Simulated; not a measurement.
# NBiCa3, r2SCAN: a self-consistent calculation at fixed positions

Program: an electronic-structure code (development build), plane waves with its own PAW datasets. The cell is a known structure type with other elements put in, at an estimated volume, with no exact symmetry. It was generated, and needn't be a real material.

## Input

Lengths are in Å, energies in eV and positions fractional. Keys for the starting density, mixing and convergence are left out.

```yaml
crystal:
  lattice:
    - [4.89747711, -0.00902218, 0.00173761]
    - [-0.00902218, 4.89036214, 0.00580491]
    - [0.00173761, 0.00580491, 4.90205218]
  atoms:
    - { symbol: "N", position: [0.506278, 0.506281, 0.494875] }
    - { symbol: Bi, position: [0.990861, 0.998773, 0.987286] }
    - { symbol: Ca, position: [0.981198, 0.495653, 0.497402] }
    - { symbol: Ca, position: [0.497432, 0.004222, 0.493934] }
    - { symbol: Ca, position: [0.512479, 0.483297, 0.955775] }
kpoints:
  mp_grid: { grid: [4, 4, 4], shift: [0.0, 0.5, 0.0] }
magnetization:
  spin_polarized: false
scf:
  occupations: { method: fermi_dirac }
  lower_state_search: "off"
hamiltonian:
  pseudopotentials: { kind: paw }
  xc: r2scan
basis:
  ecutwfc: 500
```

## Result

- Free energy: -18266.7689 eV per cell, -3653.3538 eV per atom (its zero depends on the PAW datasets)
- Energy extrapolated to zero smearing: -18266.7686 eV per cell
- Valence electrons: 50
- k-points at the start of the run: 32
- Spin: not polarised

Electrons near each atom are the smooth valence density's integral over a sphere (radii in Å: N 1.02, Bi 1.40, Ca 1.40). The spheres may overlap, only waves up to 11 Å⁻¹ are summed, and the values aren't ionic charges.

| Atom | Electrons |
|---|---|
| N 1 | 4.79 |
| Bi 2 | 13.04 |
| Ca 3 | 8.53 |
| Ca 4 | 8.51 |
| Ca 5 | 8.56 |

Long-wave Fourier components of the smooth valence density, as the integral over the cell of the density times exp(-iG·r), in electrons:

| h k l | d, Å | Re | Im |
|---|---|---|---|
| 0 0 1 | 4.902 | -0.95 | 2.47 |
| 1 0 0 | 4.897 | -0.69 | 2.24 |
| 0 1 0 | 4.890 | -0.61 | -0.94 |
| 1 -1 0 | 3.467 | 6.93 | -1.52 |
| 0 1 1 | 3.466 | 7.42 | -1.37 |
| 1 0 1 | 3.466 | 7.09 | -0.51 |
| 1 0 -1 | 3.463 | 7.41 | 0.91 |
| 0 1 -1 | 3.458 | 7.06 | 0.59 |
| 1 1 0 | 3.454 | 7.02 | -0.40 |
| 1 -1 -1 | 2.832 | 19.5 | -2.08 |
| 1 -1 1 | 2.829 | 19.9 | 2.35 |
| 1 1 1 | 2.826 | 19.6 | 3.84 |
| 1 1 -1 | 2.821 | 19.8 | -0.64 |
| 0 0 2 | 2.451 | 22.0 | 4.02 |

This state isn't known to be the ground state.
